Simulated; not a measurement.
# In2Li4Au2, r2SCAN: a self-consistent calculation at fixed positions

Program: an electronic-structure code (development build), plane waves with its own PAW datasets. The cell is strained, with displaced atoms. It was generated, and needn't be a real material.

## Input

Lengths are in Å, energies in eV and positions fractional. Keys for the starting density, mixing and convergence are left out.

```yaml
crystal:
  lattice:
    - [-3.144359, 6.251393, 3.12534]
    - [3.155217, 0.003304, 3.129591]
    - [3.182145, 3.156401, -0.023624]
  atoms:
    - { symbol: In, position: [0.009371, 0.97562, 0.983407] }
    - { symbol: In, position: [0.490879, 0.501009, 0.010451] }
    - { symbol: Li, position: [0.13075, 0.357857, 0.258452] }
    - { symbol: Li, position: [0.609116, 0.828188, 0.294704] }
    - { symbol: Au, position: [0.399737, 0.149614, 0.730898] }
    - { symbol: Au, position: [0.877946, 0.630749, 0.745334] }
    - { symbol: Li, position: [0.2459, 0.750046, 0.532973] }
    - { symbol: Li, position: [0.758245, 0.246987, 0.473168] }
kpoints:
  mp_grid: { grid: [3, 5, 5], shift: [0.5, 0.0, 0.0] }
magnetization:
  spin_polarized: false
scf:
  occupations: { method: fermi_dirac }
  lower_state_search: "off"
hamiltonian:
  pseudopotentials: { kind: paw }
  xc: r2scan
basis:
  ecutwfc: 500
```

## Result

- Free energy: -38374.8582 eV per cell, -4796.8573 eV per atom (its zero depends on the PAW datasets)
- Energy extrapolated to zero smearing: -38374.8202 eV per cell
- Valence electrons: 76
- k-points at the start of the run: 38
- Spin: not polarised

Electrons near each atom are the smooth valence density's integral over a sphere (radii in Å: In 1.40, Li 1.40, Au 1.40). The spheres may overlap, only waves up to 11 Å⁻¹ are summed, and the values aren't ionic charges.

| Atom | Electrons |
|---|---|
| In 1 | 11.65 |
| In 2 | 11.74 |
| Li 3 | 2.88 |
| Li 4 | 2.86 |
| Au 5 | 18.05 |
| Au 6 | 18.00 |
| Li 7 | 2.89 |
| Li 8 | 2.92 |

Long-wave Fourier components of the smooth valence density, as its integral over the cell times exp(-iG·r), in electrons:

| h k l | d, Å | Re | Im |
|---|---|---|---|
| 1 0 0 | 7.243 | -1.58 | 0.21 |
| 0 1 1 | 3.813 | -0.92 | 2.64 |
| 1 0 1 | 3.811 | 0.29 | -0.14 |
| 0 1 0 | 3.788 | -1.69 | 0.61 |
| 0 0 1 | 3.667 | 10.8 | 23.6 |
| 1 1 1 | 3.630 | 10.1 | -21.1 |
| 1 -1 0 | 3.625 | 14.1 | -24.3 |
| 2 0 0 | 3.622 | 18.2 | 22.4 |
| 1 -1 -1 | 3.166 | -9.13 | 0.17 |
| 1 1 0 | 3.140 | -7.89 | 4.65 |
| 2 0 1 | 3.140 | -8.40 | 2.90 |
| 1 0 -1 | 2.910 | 1.80 | -0.97 |
| 2 -1 0 | 2.879 | 0.89 | -1.83 |
| 2 1 1 | 2.873 | 3.52 | 2.27 |

This state isn't known to be the ground state.
